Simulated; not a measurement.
# Pr2Se6Yb2, PBEsol: a self-consistent calculation at fixed positions

Program: an electronic-structure code (development build), plane waves with its own PAW datasets. The cell is strained, with displaced atoms. It was generated, and needn't be a real material.

## Input

Lengths are in Å, energies in eV and positions fractional. Keys for the starting density, mixing and convergence are left out.

```yaml
crystal:
  lattice:
    - [4.021942, 0.028996, 0.041629]
    - [1.96384, -6.702987, 0.261717]
    - [-0.10231, 0.364243, -10.220919]
  atoms:
    - { symbol: Pr, position: [0.755006, 0.49927, 0.752344] }
    - { symbol: Pr, position: [0.254664, 0.502633, 0.248585] }
    - { symbol: Se, position: [0.363333, 0.296652, 0.937638] }
    - { symbol: Se, position: [0.641595, 0.708723, 0.441032] }
    - { symbol: Se, position: [0.659547, 0.707495, 0.060489] }
    - { symbol: Se, position: [0.354257, 0.286777, 0.567603] }
    - { symbol: Yb, position: [0.99107, 0.998684, 0.997105] }
    - { symbol: Yb, position: [0.006842, 0.000422, 0.497752] }
    - { symbol: Se, position: [0.08594, 0.827584, 0.755179] }
    - { symbol: Se, position: [0.898717, 0.172902, 0.251519] }
kpoints:
  mp_grid: { grid: [5, 3, 2], shift: [0.5, 0.0, 0.0] }
magnetization:
  spin_polarized: false
scf:
  occupations: { method: fermi_dirac }
  lower_state_search: "off"
hamiltonian:
  pseudopotentials: { kind: paw }
  xc: pbesol
basis:
  ecutwfc: 420
```

## Result

- Free energy: -73597.3156 eV per cell, -7359.7316 eV per atom (its zero depends on the PAW datasets)
- Energy extrapolated to zero smearing: -73596.7406 eV per cell
- Valence electrons: 170
- k-points at the start of the run: 16
- Spin: not polarised

Electrons near each atom are the smooth valence density's integral over a sphere (radii in Å: Pr 1.40, Se 1.40, Yb 1.40). The spheres may overlap, only waves up to 11 Å⁻¹ are summed, and the values aren't ionic charges.

| Atom | Electrons |
|---|---|
| Pr 1 | 10.29 |
| Pr 2 | 10.28 |
| Se 3 | 14.98 |
| Se 4 | 15.04 |
| Se 5 | 14.99 |
| Se 6 | 15.05 |
| Yb 7 | 22.04 |
| Yb 8 | 21.99 |
| Se 9 | 15.08 |
| Se 10 | 15.06 |

Long-wave Fourier components of the smooth valence density, as its integral over the cell times exp(-iG·r), in electrons:

| h k l | d, Å | Re | Im |
|---|---|---|---|
| 0 0 1 | 10.200 | 0.79 | 1.03 |
| 0 1 0 | 6.704 | 20.9 | 0.23 |
| 0 1 -1 | 5.796 | 3.04 | 0.81 |
| 0 1 1 | 5.427 | -4.96 | 0.63 |
| 0 0 2 | 5.100 | 33.9 | 1.79 |
| 0 1 -2 | 4.207 | 33.8 | -0.11 |
| 0 1 2 | 3.926 | 30.2 | 2.54 |
| 1 0 0 | 3.868 | 27.4 | 2.14 |
| 1 1 0 | 3.835 | 28.6 | 2.25 |
| 1 1 -1 | 3.639 | 12.8 | 4.95 |
| 1 0 1 | 3.617 | 15.1 | 2.83 |
| 1 0 -1 | 3.616 | -13.6 | 2.29 |
| 1 1 1 | 3.543 | -12.2 | 2.87 |
| 0 0 3 | 3.400 | -0.56 | 1.14 |

This state isn't known to be the ground state.
